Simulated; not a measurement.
# Sc4Pt6Si4, RPBE: a self-consistent calculation at fixed positions

Program: an electronic-structure code (development build), plane waves with its own PAW datasets. The cell matches entry 1563572 of the Crystallography Open Database, at 1.043 times its volume per atom.

## Input

Lengths are in Å, energies in eV and positions fractional. Keys for the starting density, mixing and convergence are left out.

```yaml
crystal:
  lattice:
    - [6.43898, 0.0, 0.0]
    - [0.0, 8.803597, 0.0]
    - [0.0, 0.0, 4.089677]
  atoms:
    - { symbol: Sc, position: [0.391, 0.16984, 0.0] }
    - { symbol: Sc, position: [0.609, 0.83016, 0.0] }
    - { symbol: Sc, position: [0.891, 0.33016, 0.0] }
    - { symbol: Sc, position: [0.109, 0.66984, 0.0] }
    - { symbol: Pt, position: [0.19141, 0.41333, 0.5] }
    - { symbol: Pt, position: [0.80859, 0.58667, 0.5] }
    - { symbol: Pt, position: [0.69141, 0.08667, 0.5] }
    - { symbol: Pt, position: [0.30859, 0.91333, 0.5] }
    - { symbol: Pt, position: [0.0, 0.0, 0.0] }
    - { symbol: Pt, position: [0.5, 0.5, 0.0] }
    - { symbol: Si, position: [0.0753, 0.1501, 0.5] }
    - { symbol: Si, position: [0.9247, 0.8499, 0.5] }
    - { symbol: Si, position: [0.5753, 0.3499, 0.5] }
    - { symbol: Si, position: [0.4247, 0.6501, 0.5] }
kpoints:
  mp_grid: { grid: [3, 2, 5], shift: [0.5, 0.0, 0.5] }
magnetization:
  spin_polarized: false
scf:
  occupations: { method: fermi_dirac }
  lower_state_search: "off"
hamiltonian:
  pseudopotentials: { kind: paw }
  xc: rpbe
basis:
  ecutwfc: 420
```

## Result

- Free energy: -86353.3756 eV per cell, -6168.0983 eV per atom (its zero depends on the PAW datasets)
- Energy extrapolated to zero smearing: -86353.3268 eV per cell
- Valence electrons: 168
- k-points at the start of the run: 12
- Spin: not polarised

Electrons near each atom are the smooth valence density's integral over a sphere (radii in Å: Sc 1.40, Pt 1.40, Si 1.40). The spheres may overlap, only waves up to 11 Å⁻¹ are summed, and the values aren't ionic charges.

| Atom | Electrons |
|---|---|
| Sc 1 | 9.53 |
| Sc 2 | 9.53 |
| Sc 3 | 9.53 |
| Sc 4 | 9.53 |
| Pt 5 | 17.11 |
| Pt 6 | 17.11 |
| Pt 7 | 17.11 |
| Pt 8 | 17.11 |
| Pt 9 | 17.23 |
| Pt 10 | 17.23 |
| Si 11 | 3.83 |
| Si 12 | 3.83 |
| Si 13 | 3.83 |
| Si 14 | 3.83 |

Long-wave Fourier components of the smooth valence density, as its integral over the cell times exp(-iG·r), in electrons:

| h k l | d, Å | Re | Im |
|---|---|---|---|
| 1 1 0 | 5.197 | 3.75 | 0.00 |
| 1 -1 0 | 5.197 | 3.75 | 0.00 |
| 0 2 0 | 4.402 | 34.0 | 0.00 |
| 0 0 1 | 4.090 | -3.80 | 0.00 |
| 1 2 0 | 3.634 | 23.4 | 0.00 |
| 1 -2 0 | 3.634 | -23.4 | 0.00 |
| 2 0 0 | 3.220 | -2.76 | 0.00 |
| 1 1 1 | 3.214 | 24.8 | 0.00 |
| 1 1 -1 | 3.214 | 24.8 | 0.00 |
| 1 -1 1 | 3.214 | 24.8 | 0.00 |
| 1 -1 -1 | 3.214 | 24.8 | 0.00 |
| 2 1 0 | 3.024 | 3.53 | 0.00 |
| 2 -1 0 | 3.024 | -3.53 | 0.00 |
| 0 2 1 | 2.996 | -10.4 | 0.00 |

This state isn't known to be the ground state.
